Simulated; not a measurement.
# Al2Sb4Hg, LDA with spin-orbit coupling: a self-consistent calculation at fixed positions

Program: an electronic-structure code (development build), plane waves with its own PAW datasets. The cell is a known structure type with other elements put in, then strained and with its atoms displaced. It was generated, and needn't be a real material.

## Input

Lengths are in Å, energies in eV and positions fractional. Keys for the starting density, mixing and convergence are left out.

```yaml
crystal:
  lattice:
    - [0.007134, 5.809338, 0.004419]
    - [5.753537, 0.007134, -0.000422]
    - [2.880761, 2.90378, -5.993786]
  atoms:
    - { symbol: Al, position: [0.752099, 0.251985, 0.500175] }
    - { symbol: Sb, position: [0.374095, 0.367329, 0.752776] }
    - { symbol: Sb, position: [0.625153, 0.126931, 0.251279] }
    - { symbol: Sb, position: [0.877886, 0.883442, 0.741211] }
    - { symbol: Sb, position: [0.125267, 0.625375, 0.250164] }
    - { symbol: Hg, position: [0.999542, 0.000538, 0.004758] }
    - { symbol: Al, position: [0.501678, 0.507499, 0.999719] }
kpoints:
  mp_grid: { grid: [4, 4, 3], shift: [0.0, 0.5, 0.5] }
magnetization:
  noncollinear: true
  spin_orbit: true
scf:
  occupations: { method: fermi_dirac }
hamiltonian:
  pseudopotentials: { kind: paw_fr }
  xc: lda
basis:
  ecutwfc: 420
```

## Result

- Free energy: -39937.0132 eV per cell, -5705.2876 eV per atom (its zero depends on the PAW datasets)
- Energy extrapolated to zero smearing: -39936.9489 eV per cell
- Valence electrons: 86
- k-points at the start of the run: 24
- Spin: spinor wavefunctions, with every site's spin moment under 0.01 μB

Electrons near each atom are the smooth valence density's integral over a sphere (radii in Å: Al 1.40, Sb 1.40, Hg 1.40). The spheres may overlap, only waves up to 11 Å⁻¹ are summed, and the values aren't ionic charges.

| Atom | Electrons |
|---|---|
| Al 1 | 2.40 |
| Sb 2 | 13.29 |
| Sb 3 | 13.29 |
| Sb 4 | 13.28 |
| Sb 5 | 13.31 |
| Hg 6 | 19.05 |
| Al 7 | 2.33 |

Long-wave Fourier components of the smooth valence density, as its integral over the cell times exp(-iG·r), in electrons:

| h k l | d, Å | Re | Im |
|---|---|---|---|
| 0 0 1 | 5.996 | 16.9 | -0.54 |
| 1 0 0 | 5.231 | 15.4 | 1.57 |
| 1 0 1 | 5.225 | 14.7 | -2.63 |
| 0 1 1 | 5.188 | 15.2 | 1.62 |
| 0 1 0 | 5.187 | 15.9 | -2.63 |
| 1 1 1 | 4.093 | 15.2 | -1.01 |
| 1 -1 0 | 4.083 | 15.2 | -0.07 |
| 1 1 0 | 3.382 | 15.5 | 38.8 |
| 1 1 2 | 3.379 | 15.4 | -39.8 |
| 1 -1 -1 | 3.377 | 14.9 | -38.4 |
| 1 -1 1 | 3.373 | 14.8 | 38.5 |
| 1 0 -1 | 3.295 | 12.0 | -0.94 |
| 1 0 2 | 3.291 | 13.4 | -0.95 |
| 0 1 2 | 3.283 | 13.1 | -1.64 |

This state isn't known to be the ground state.
